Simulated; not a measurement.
# Cu2CoSnS4, r2SCAN: a self-consistent calculation at fixed positions

Program: an electronic-structure code (development build), plane waves with its own PAW datasets. The cell is a known structure type with other elements put in, at an estimated volume. It was generated, and needn't be a real material. It carries a charge of +1 e.

## Input

Lengths are in Å, energies in eV and positions fractional. Keys for the starting density, mixing and convergence are left out.

```yaml
crystal:
  lattice:
    - [0.0, 5.37175937, 0.0]
    - [5.37175937, 0.0, 0.0]
    - [2.68587968, 2.68587968, -5.36246747]
  atoms:
    - { symbol: Cu, position: [0.0, 0.0, 0.0], spin: 1.0 }
    - { symbol: Cu, position: [0.75, 0.25, 0.5], spin: 1.0 }
    - { symbol: Co, position: [0.25, 0.75, 0.5], spin: -0.48 }
    - { symbol: Sn, position: [0.5, 0.5, 0.0] }
    - { symbol: S, position: [0.37161, 0.88441, 0.74358] }
    - { symbol: S, position: [0.11559, 0.11519, 0.25642] }
    - { symbol: S, position: [0.88481, 0.37201, 0.74358] }
    - { symbol: S, position: [0.62799, 0.62839, 0.25642] }
kpoints:
  mp_grid: { grid: [4, 4, 4], shift: [0.0, 0.0, 0.0] }
magnetization:
  spin_polarized: true
scf:
  occupations: { method: gaussian, width: 0.076 }
hamiltonian:
  pseudopotentials: { kind: paw }
  xc: r2scan
total_charge: 1
basis:
  ecutwfc: 500
```

## Result

- Free energy: -28067.8256 eV per cell, -3508.4782 eV per atom (its zero depends on the PAW datasets)
- Valence electrons: 92
- Spin: collinear
- Total spin moment of the cell: about -2.0 μB

Electrons near each atom are the smooth valence density's integral over a sphere (radii in Å: Cu 1.40, Co 1.39, Sn 1.40, S 1.32). The spheres may overlap, only waves up to 11 Å⁻¹ are summed, and the values aren't ionic charges. The spin moments are the program's own, from other spheres that don't overlap.

| Atom | Electrons | Spin moment, μB |
|---|---|---|
| Cu 1 | 18.68 | 0.17 |
| Cu 2 | 18.66 | 0.18 |
| Co 3 | 16.44 | -2.25 |
| Sn 4 | 12.40 | -0.01 |
| S 5 | 5.44 | 0.02 |
| S 6 | 5.44 | 0.02 |
| S 7 | 5.44 | 0.02 |
| S 8 | 5.44 | 0.02 |

Long-wave Fourier components of the smooth valence density, as the integral over the cell of the density times exp(-iG·r), in electrons:

| h k l | d, Å | Re | Im |
|---|---|---|---|
| 0 0 1 | 5.362 | -4.58 | 0.00 |
| 0 1 0 | 4.803 | 6.57 | -2.10 |
| 1 0 0 | 4.803 | 6.57 | 2.10 |
| 0 1 1 | 4.803 | 6.57 | 2.10 |
| 1 0 1 | 4.803 | 6.57 | -2.10 |
| 1 1 1 | 3.798 | -4.24 | 0.00 |
| 1 -1 0 | 3.798 | -4.24 | 0.00 |
| 1 1 0 | 3.100 | 50.4 | -11.0 |
| 1 -1 1 | 3.100 | 50.4 | -11.0 |
| 1 -1 -1 | 3.100 | 50.4 | 11.0 |
| 1 1 2 | 3.100 | 50.4 | 11.0 |
| 0 1 -1 | 2.976 | 6.22 | 2.09 |
| 1 0 -1 | 2.976 | 6.22 | -2.09 |
| 0 1 2 | 2.976 | 6.22 | -2.09 |

This state isn't known to be the ground state.
